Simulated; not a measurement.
# CdO, r2SCAN: a self-consistent calculation at fixed positions

Program: an electronic-structure code (development build), plane waves with its own PAW datasets. The cell is a known structure type with other elements put in, then strained and with its atoms displaced. It was generated, and needn't be a real material.

## Input

Lengths are in Å, energies in eV and positions fractional. Keys for the starting density, mixing and convergence are left out.

```yaml
crystal:
  lattice:
    - [3.15411, 0.038294, 0.021482]
    - [0.038294, 3.200171, 0.021337]
    - [0.021482, 0.021337, 3.149843]
  atoms:
    - { symbol: Cd, position: [0.010343, 0.985496, 0.019691] }
    - { symbol: O, position: [0.517776, 0.487833, 0.536781] }
kpoints:
  mp_grid: { grid: [6, 6, 6], shift: [0.5, 0.0, 0.0] }
magnetization:
  spin_polarized: false
scf:
  occupations: { method: fermi_dirac }
  lower_state_search: "off"
hamiltonian:
  pseudopotentials: { kind: paw }
  xc: r2scan
basis:
  ecutwfc: 500
```

## Result

- Free energy: -8835.1553 eV per cell, -4417.5777 eV per atom (its zero depends on the PAW datasets)
- Energy extrapolated to zero smearing: -8835.1507 eV per cell
- Valence electrons: 26
- k-points at the start of the run: 108
- Spin: not polarised

Electrons near each atom are the smooth valence density's integral over a sphere (radii in Å: Cd 1.40, O 0.95). The spheres may overlap, only waves up to 11 Å⁻¹ are summed, and the values aren't ionic charges.

| Atom | Electrons |
|---|---|
| Cd 1 | 18.37 |
| O 2 | 5.43 |

Long-wave Fourier components of the smooth valence density, as the integral over the cell of the density times exp(-iG·r), in electrons:

| h k l | d, Å | Re | Im |
|---|---|---|---|
| 0 1 0 | 3.199 | 9.21 | 0.91 |
| 1 0 0 | 3.153 | 9.18 | -0.38 |
| 0 0 1 | 3.149 | 9.19 | -0.64 |
| 1 1 0 | 2.273 | 14.2 | 0.16 |
| 0 1 1 | 2.259 | 14.1 | -0.88 |
| 1 0 1 | 2.243 | 13.6 | -3.14 |
| 0 1 -1 | 2.230 | 13.5 | 3.27 |
| 1 -1 0 | 2.219 | 13.7 | -2.26 |
| 1 0 -1 | 2.213 | 13.8 | 1.01 |
| 1 1 1 | 1.860 | 5.99 | -0.15 |
| 1 1 -1 | 1.827 | 5.76 | 0.75 |
| 1 -1 1 | 1.814 | 5.65 | -1.27 |
| 1 -1 -1 | 1.814 | 5.75 | -0.37 |
| 0 2 0 | 1.600 | 8.54 | 1.51 |

This state isn't known to be the ground state.
